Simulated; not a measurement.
# Sr4Fe2O6F2, r2SCAN: a self-consistent calculation at fixed positions

Program: an electronic-structure code (development build), plane waves with its own PAW datasets. The cell is a crystal's, with a point defect. It was generated, and needn't be a real material.

## Input

Lengths are in Å, energies in eV and positions fractional. Keys for the starting density, mixing and convergence are left out.

```yaml
crystal:
  lattice:
    - [3.905844, 0.027324, 0.006385]
    - [0.027324, 3.895635, 0.008222]
    - [0.021756, 0.028017, 13.547719]
  atoms:
    - { symbol: Sr, position: [0.234922, 0.276936, 0.125193] }
    - { symbol: Sr, position: [0.761279, 0.784233, 0.889564] }
    - { symbol: Sr, position: [0.291871, 0.274046, 0.393254] }
    - { symbol: Sr, position: [0.786661, 0.696454, 0.591571] }
    - { symbol: Fe, position: [0.788021, 0.73419, 0.26366], spin: 4.0 }
    - { symbol: Fe, position: [0.269132, 0.215733, 0.742243], spin: 4.0 }
    - { symbol: O, position: [0.751039, 0.788326, 0.075607] }
    - { symbol: F, position: [0.249317, 0.221236, 0.923626] }
    - { symbol: F, position: [0.232687, 0.718151, 0.230752] }
    - { symbol: O, position: [0.701934, 0.252101, 0.233067] }
    - { symbol: O, position: [0.797023, 0.265686, 0.767121] }
    - { symbol: O, position: [0.200896, 0.720552, 0.748256] }
    - { symbol: O, position: [0.753932, 0.743828, 0.426032] }
    - { symbol: O, position: [0.271205, 0.240121, 0.583427] }
kpoints:
  mp_grid: { grid: [5, 5, 2], shift: [0.5, 0.5, 0.5] }
magnetization:
  spin_polarized: true
scf:
  occupations: { method: methfessel_paxton, width: 0.2296 }
hamiltonian:
  pseudopotentials: { kind: paw }
  xc: r2scan
total_charge: 1
basis:
  ecutwfc: 500
```

## Result

- Free energy: -28245.5142 eV per cell, -2017.5367 eV per atom (its zero depends on the PAW datasets)
- Energy extrapolated to zero smearing: -28245.5113 eV per cell
- Valence electrons: 121
- k-points at the start of the run: 25
- Spin: collinear
- Total spin moment of the cell: about 0.9 μB

Electrons near each atom are the smooth valence density's integral over a sphere (radii in Å: Sr 1.40, Fe 1.40, O 0.95, F 0.96). The spheres may overlap, only waves up to 11 Å⁻¹ are summed, and the values aren't ionic charges. The spin moments are the program's own, from other spheres that don't overlap.

| Atom | Electrons | Spin moment, μB |
|---|---|---|
| Sr 1 | 8.11 | 0.00 |
| Sr 2 | 8.01 | 0.00 |
| Sr 3 | 8.00 | -0.01 |
| Sr 4 | 8.07 | 0.01 |
| Fe 5 | 15.72 | 3.60 |
| Fe 6 | 15.67 | -3.40 |
| O 7 | 5.48 | 0.54 |
| F 8 | 6.70 | -0.02 |
| F 9 | 6.84 | 0.13 |
| O 10 | 5.71 | 0.29 |
| O 11 | 5.66 | -0.15 |
| O 12 | 5.64 | -0.11 |
| O 13 | 5.60 | 0.20 |
| O 14 | 5.57 | -0.22 |

Long-wave Fourier components of the smooth valence density, as its integral over the cell times exp(-iG·r), in electrons:

| h k l | d, Å | Re | Im |
|---|---|---|---|
| 0 0 1 | 13.548 | -0.46 | -1.42 |
| 0 0 2 | 6.774 | -32.0 | -0.02 |
| 0 0 3 | 4.516 | -3.68 | 2.95 |
| 1 0 0 | 3.905 | 3.98 | -1.98 |
| 0 1 0 | 3.895 | -1.44 | -0.33 |
| 1 0 1 | 3.756 | 20.0 | -0.47 |
| 1 0 -1 | 3.749 | -17.6 | -1.75 |
| 0 1 1 | 3.748 | 25.0 | 3.16 |
| 0 1 -1 | 3.740 | -16.3 | -6.63 |
| 1 0 2 | 3.388 | -8.26 | 2.34 |
| 0 0 4 | 3.387 | 15.4 | 2.78 |
| 0 1 2 | 3.383 | -0.05 | 2.96 |
| 1 0 -2 | 3.379 | 1.49 | 4.11 |
| 0 1 -2 | 3.371 | 3.80 | -1.24 |

This state isn't known to be the ground state.
